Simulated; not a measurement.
# BrSb, r2SCAN: a self-consistent calculation at fixed positions

Program: an electronic-structure code (development build), plane waves with its own PAW datasets. The cell is a known structure type with other elements put in, then strained and with its atoms displaced. It was generated, and needn't be a real material.

## Input

Lengths are in Å, energies in eV and positions fractional. Keys for the starting density, mixing and convergence are left out.

```yaml
crystal:
  lattice:
    - [0.086383, 3.415915, 3.347409]
    - [3.353384, -0.017049, 3.45084]
    - [3.27367, 3.439632, 0.062666]
  atoms:
    - { symbol: Br, position: [0.998426, 0.000695, 0.996393] }
    - { symbol: Sb, position: [0.491453, 0.505618, 0.503172] }
kpoints:
  mp_grid: { grid: [5, 5, 5], shift: [0.0, 0.0, 0.5] }
magnetization:
  spin_polarized: false
scf:
  occupations: { method: gaussian, width: 0.1032 }
  lower_state_search: "off"
hamiltonian:
  pseudopotentials: { kind: paw }
  xc: r2scan
basis:
  ecutwfc: 500
```

## Result

- Free energy: -9290.7969 eV per cell, -4645.3985 eV per atom (its zero depends on the PAW datasets)
- Energy extrapolated to zero smearing: -9290.7895 eV per cell
- Valence electrons: 22
- k-points at the start of the run: 63
- Spin: not polarised

Electrons near each atom are the smooth valence density's integral over a sphere (radii in Å: Br 1.40, Sb 1.40). The spheres may overlap, only waves up to 11 Å⁻¹ are summed, and the values aren't ionic charges.

| Atom | Electrons |
|---|---|
| Br 1 | 5.89 |
| Sb 2 | 12.71 |

Long-wave Fourier components of the smooth valence density, as its integral over the cell times exp(-iG·r), in electrons:

| h k l | d, Å | Re | Im |
|---|---|---|---|
| 0 1 0 | 3.953 | -6.44 | 0.35 |
| 1 1 1 | 3.928 | -6.44 | 0.13 |
| 0 0 1 | 3.826 | -6.35 | 0.30 |
| 1 0 0 | 3.791 | -6.35 | -0.52 |
| 1 0 1 | 3.436 | 13.2 | 0.44 |
| 1 1 0 | 3.364 | 13.0 | 0.19 |
| 0 1 1 | 3.267 | 12.6 | -0.46 |
| 0 1 -1 | 2.419 | 8.85 | -0.15 |
| 1 2 1 | 2.405 | 8.85 | -0.23 |
| 2 1 1 | 2.390 | 8.72 | 0.43 |
| 1 1 2 | 2.371 | 8.63 | -0.07 |
| 1 -1 0 | 2.365 | 8.59 | 0.65 |
| 1 0 -1 | 2.287 | 8.20 | 0.48 |
| 1 -1 1 | 2.074 | -5.23 | -0.39 |

This state isn't known to be the ground state.
